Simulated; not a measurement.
# HgO2, a composed functional: a self-consistent calculation at fixed positions

Program: an electronic-structure code (development build), plane waves with its own PAW datasets. The cell is strained, with displaced atoms. It was generated, and needn't be a real material.

## Input

Lengths are in Å, energies in eV and positions fractional. Keys for the starting density, mixing and convergence are left out.

```yaml
crystal:
  lattice:
    - [2.293339, 2.799872, -1.4e-05]
    - [2.292646, -2.799304, -0.000482]
    - [1.142968, -0.000145, -3.425982]
  atoms:
    - { symbol: Hg, position: [0.94452, 0.0194, 0.022173] }
    - { symbol: O, position: [0.490474, 0.500087, 0.66576] }
    - { symbol: O, position: [0.506572, 0.49923, 0.272739] }
kpoints:
  mp_grid: { grid: [3, 3, 3], shift: [0, 0, 0] }
magnetization:
  spin_polarized: false
scf:
  occupations: { method: gaussian, width: 0.0116 }
hamiltonian:
  pseudopotentials: { kind: paw }
  xc:
    exchange: pbe
    correlation: pbe
    exx: { coeff: 0.144, omega: 0.273 }
basis:
  ecutwfc: 420
```

## Result

The hybrid ran on the mesh above. Its free energy and density were then corrected to a 5×5×5 mesh, by adding the change that a PBE run showed between the two meshes.

- Free energy: -14943.7176 eV per cell, -4981.2392 eV per atom (its zero depends on the PAW datasets)
- Valence electrons: 32
- k-points at the start of the run: 14
- Spin: not polarised

Electrons near each atom are the smooth valence density's integral over a sphere (radii in Å: Hg 1.40, O 0.95). The spheres may overlap, only waves up to 11 Å⁻¹ are summed, and the values aren't ionic charges.

| Atom | Electrons |
|---|---|
| Hg 1 | 18.43 |
| O 2 | 5.68 |
| O 3 | 5.71 |

Long-wave Fourier components of the smooth valence density, as its integral over the cell times exp(-iG·r), in electrons:

| h k l | d, Å | Re | Im |
|---|---|---|---|
| 1 0 0 | 3.436 | 3.51 | 4.60 |
| 0 1 0 | 3.435 | 4.22 | -1.69 |
| 0 0 1 | 3.426 | 10.7 | -2.44 |
| 1 0 1 | 2.801 | 14.5 | 3.02 |
| 0 1 1 | 2.801 | 13.9 | -2.53 |
| 1 -1 0 | 2.800 | 18.6 | 5.36 |
| 1 1 0 | 2.175 | 15.2 | 2.09 |
| 1 1 1 | 2.174 | 6.59 | 0.31 |
| 1 0 -1 | 2.170 | 9.57 | 3.86 |
| 0 1 -1 | 2.170 | 11.0 | -0.26 |
| 1 -1 -1 | 2.168 | 5.58 | 5.35 |
| 1 -1 1 | 2.168 | 6.05 | 2.38 |
| 2 0 0 | 1.718 | 9.04 | 3.92 |
| 0 2 0 | 1.717 | 10.3 | -1.43 |

This state isn't known to be the ground state.
